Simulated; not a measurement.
# Be4Pd4, PBE: a self-consistent calculation at fixed positions

Program: an electronic-structure code (development build), plane waves with its own PAW datasets. The cell is strained, with displaced atoms. It was generated, and needn't be a real material.

## Input

Lengths are in Å, energies in eV and positions fractional. Keys for the starting density, mixing and convergence are left out.

```yaml
crystal:
  lattice:
    - [5.805258, -0.094458, 0.125107]
    - [-0.094458, 5.545665, -0.130369]
    - [0.062554, -0.065184, 2.734939]
  atoms:
    - { symbol: Be, position: [0.009722, 0.010609, 0.986078] }
    - { symbol: Be, position: [0.029559, 0.514302, 0.991951] }
    - { symbol: Be, position: [0.479917, 0.992567, 0.014594] }
    - { symbol: Be, position: [0.489963, 0.476933, 0.040952] }
    - { symbol: Pd, position: [0.23088, 0.228736, 0.483356] }
    - { symbol: Pd, position: [0.232454, 0.763307, 0.467695] }
    - { symbol: Pd, position: [0.759013, 0.265476, 0.472499] }
    - { symbol: Pd, position: [0.743886, 0.745297, 0.49659] }
kpoints:
  mp_grid: { grid: [3, 3, 7], shift: [0.0, 0.0, 0.5] }
magnetization:
  spin_polarized: false
scf:
  occupations: { method: fermi_dirac }
  lower_state_search: "off"
hamiltonian:
  pseudopotentials: { kind: paw }
  xc: pbe
basis:
  ecutwfc: 420
```

## Result

- Free energy: -28266.1930 eV per cell, -3533.2741 eV per atom (its zero depends on the PAW datasets)
- Energy extrapolated to zero smearing: -28266.1568 eV per cell
- Valence electrons: 80
- k-points at the start of the run: 32
- Spin: not polarised

Electrons near each atom are the smooth valence density's integral over a sphere (radii in Å: Be 1.31, Pd 1.40). The spheres may overlap, only waves up to 11 Å⁻¹ are summed, and the values aren't ionic charges.

| Atom | Electrons |
|---|---|
| Be 1 | 2.53 |
| Be 2 | 2.38 |
| Be 3 | 2.24 |
| Be 4 | 2.14 |
| Pd 5 | 17.78 |
| Pd 6 | 17.76 |
| Pd 7 | 17.56 |
| Pd 8 | 17.52 |

Long-wave Fourier components of the smooth valence density, as its integral over the cell times exp(-iG·r), in electrons:

| h k l | d, Å | Re | Im |
|---|---|---|---|
| 1 0 0 | 5.799 | 3.94 | -0.43 |
| 0 1 0 | 5.539 | 1.44 | 0.05 |
| 1 -1 0 | 4.070 | 0.28 | -3.42 |
| 1 1 0 | 3.943 | 0.33 | -6.01 |
| 2 0 0 | 2.899 | -42.5 | -4.87 |
| 0 2 0 | 2.769 | -40.9 | 0.41 |
| 0 0 1 | 2.731 | -40.8 | -5.51 |
| 2 -1 0 | 2.603 | -2.61 | -0.24 |
| 2 1 0 | 2.536 | 0.90 | -0.66 |
| 1 -2 0 | 2.530 | -0.04 | -0.31 |
| 1 0 1 | 2.513 | -3.48 | -0.63 |
| 0 1 -1 | 2.495 | -0.32 | -0.04 |
| 1 2 0 | 2.469 | -4.55 | -0.77 |
| 1 0 -1 | 2.430 | -1.21 | -0.06 |

This state isn't known to be the ground state.
